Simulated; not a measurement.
# Cs4In5, PBE: a self-consistent calculation at fixed positions

Program: an electronic-structure code (development build), plane waves with its own PAW datasets. The cell is a crystal's, with a point defect. It was generated, and needn't be a real material.

## Input

Lengths are in Å, energies in eV and positions fractional. Keys for the starting density, mixing and convergence are left out.

```yaml
crystal:
  lattice:
    - [-0.002257, 7.034087, 0.000914]
    - [7.035545, -0.002257, -0.000301]
    - [3.517004, 3.514823, -8.404658]
  atoms:
    - { symbol: Cs, position: [0.260657, 0.747453, 0.495948] }
    - { symbol: In, position: [0.985664, 0.290071, 0.024618] }
    - { symbol: In, position: [0.703018, 0.006563, 0.9887] }
    - { symbol: In, position: [0.998162, 0.690238, 0.005436] }
    - { symbol: In, position: [0.294381, 0.011974, 0.981827] }
    - { symbol: In, position: [0.140468, 0.130994, 0.725626] }
    - { symbol: Cs, position: [0.391996, 0.372675, 0.218563] }
    - { symbol: Cs, position: [0.61893, 0.619173, 0.776938] }
    - { symbol: Cs, position: [0.750815, 0.261187, 0.502887] }
kpoints:
  mp_grid: { grid: [3, 3, 2], shift: [0.0, 0.0, 0.5] }
magnetization:
  spin_polarized: false
scf:
  occupations: { method: fermi_dirac }
  lower_state_search: "off"
hamiltonian:
  pseudopotentials: { kind: paw }
  xc: pbe
basis:
  ecutwfc: 420
```

## Result

- Free energy: -50672.9644 eV per cell, -5630.3294 eV per atom (its zero depends on the PAW datasets)
- Energy extrapolated to zero smearing: -50672.8905 eV per cell
- Valence electrons: 101
- k-points at the start of the run: 9
- Spin: not polarised

Electrons near each atom are the smooth valence density's integral over a sphere (radii in Å: Cs 1.40, In 1.40). The spheres may overlap, only waves up to 11 Å⁻¹ are summed, and the values aren't ionic charges.

| Atom | Electrons |
|---|---|
| Cs 1 | 6.67 |
| In 2 | 11.45 |
| In 3 | 11.42 |
| In 4 | 11.45 |
| In 5 | 11.45 |
| In 6 | 11.41 |
| Cs 7 | 6.69 |
| Cs 8 | 6.69 |
| Cs 9 | 6.68 |

Long-wave Fourier components of the smooth valence density, as its integral over the cell times exp(-iG·r), in electrons:

| h k l | d, Å | Re | Im |
|---|---|---|---|
| 0 0 1 | 8.405 | 33.8 | 11.8 |
| 0 1 1 | 6.490 | 11.4 | 9.66 |
| 0 1 0 | 6.490 | 13.3 | -10.5 |
| 1 0 0 | 6.489 | 12.9 | -7.43 |
| 1 0 1 | 6.488 | 14.0 | 7.23 |
| 1 -1 0 | 4.976 | -2.39 | -1.49 |
| 1 1 1 | 4.973 | -2.29 | 0.56 |
| 1 0 -1 | 4.383 | 10.4 | -1.71 |
| 0 1 2 | 4.383 | 5.91 | 8.37 |
| 0 1 -1 | 4.383 | 12.1 | -8.90 |
| 1 0 2 | 4.382 | 11.2 | 1.48 |
| 1 -1 -1 | 4.282 | -3.16 | -10.2 |
| 1 -1 1 | 4.281 | -0.11 | 9.28 |
| 1 1 0 | 4.280 | -1.65 | -10.5 |

This state isn't known to be the ground state.
